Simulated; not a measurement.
# P2Li2Hf2, a composed functional: a self-consistent calculation at fixed positions

Program: an electronic-structure code (development build), plane waves with its own PAW datasets. The cell is a known structure type with other elements put in, then strained and with its atoms displaced. It was generated, and needn't be a real material.

## Input

Lengths are in Å, energies in eV and positions fractional. Keys for the starting density, mixing and convergence are left out.

```yaml
crystal:
  lattice:
    - [3.955959, 0.016221, -0.003246]
    - [0.016221, 3.909094, 0.029065]
    - [-0.005385, 0.048214, 6.557207]
  atoms:
    - { symbol: P, position: [0.090716, 0.489295, 0.753177] }
    - { symbol: P, position: [0.556309, 0.003971, 0.209808] }
    - { symbol: Li, position: [0.98581, 0.473076, 0.374912] }
    - { symbol: Li, position: [0.533517, 0.015907, 0.641265] }
    - { symbol: Hf, position: [0.974028, 0.042575, 0.985256] }
    - { symbol: Hf, position: [0.491569, 0.568422, 0.009519] }
kpoints:
  mp_grid: { grid: [5, 5, 3], shift: [0.0, 0.0, 0.0] }
magnetization:
  spin_polarized: false
scf:
  occupations: { method: fermi_dirac }
  lower_state_search: "off"
hamiltonian:
  pseudopotentials: { kind: paw }
  xc: { exchange: pbe, correlation: lyp }
basis:
  ecutwfc: 420
```

## Result

- Free energy: -33341.6820 eV per cell, -5556.9470 eV per atom (its zero depends on the PAW datasets)
- Energy extrapolated to zero smearing: -33341.6256 eV per cell
- Valence electrons: 68
- k-points at the start of the run: 38
- Spin: not polarised

Electrons near each atom are the smooth valence density's integral over a sphere (radii in Å: P 1.39, Li 1.40, Hf 1.40). The spheres may overlap, only waves up to 11 Å⁻¹ are summed, and the values aren't ionic charges.

| Atom | Electrons |
|---|---|
| P 1 | 5.00 |
| P 2 | 5.41 |
| Li 3 | 2.67 |
| Li 4 | 2.69 |
| Hf 5 | 24.74 |
| Hf 6 | 24.81 |

Long-wave Fourier components of the smooth valence density, as its integral over the cell times exp(-iG·r), in electrons:

| h k l | d, Å | Re | Im |
|---|---|---|---|
| 0 0 1 | 6.557 | 44.8 | 1.09 |
| 1 0 0 | 3.956 | -0.48 | 2.30 |
| 0 1 0 | 3.909 | 1.11 | 2.27 |
| 1 0 -1 | 3.390 | -2.53 | -2.14 |
| 1 0 1 | 3.385 | 0.54 | 5.89 |
| 0 1 1 | 3.379 | 2.66 | 4.27 |
| 0 1 -1 | 3.336 | 0.71 | 2.09 |
| 0 0 2 | 3.278 | 31.9 | 0.18 |
| 1 1 0 | 2.792 | 25.6 | -6.40 |
| 1 -1 0 | 2.769 | 23.3 | 16.4 |
| 1 1 1 | 2.578 | 30.7 | -6.69 |
| 1 -1 -1 | 2.562 | 30.2 | 13.1 |
| 1 1 -1 | 2.560 | 32.6 | -7.68 |
| 1 -1 1 | 2.540 | 28.9 | 14.1 |

This state isn't known to be the ground state.
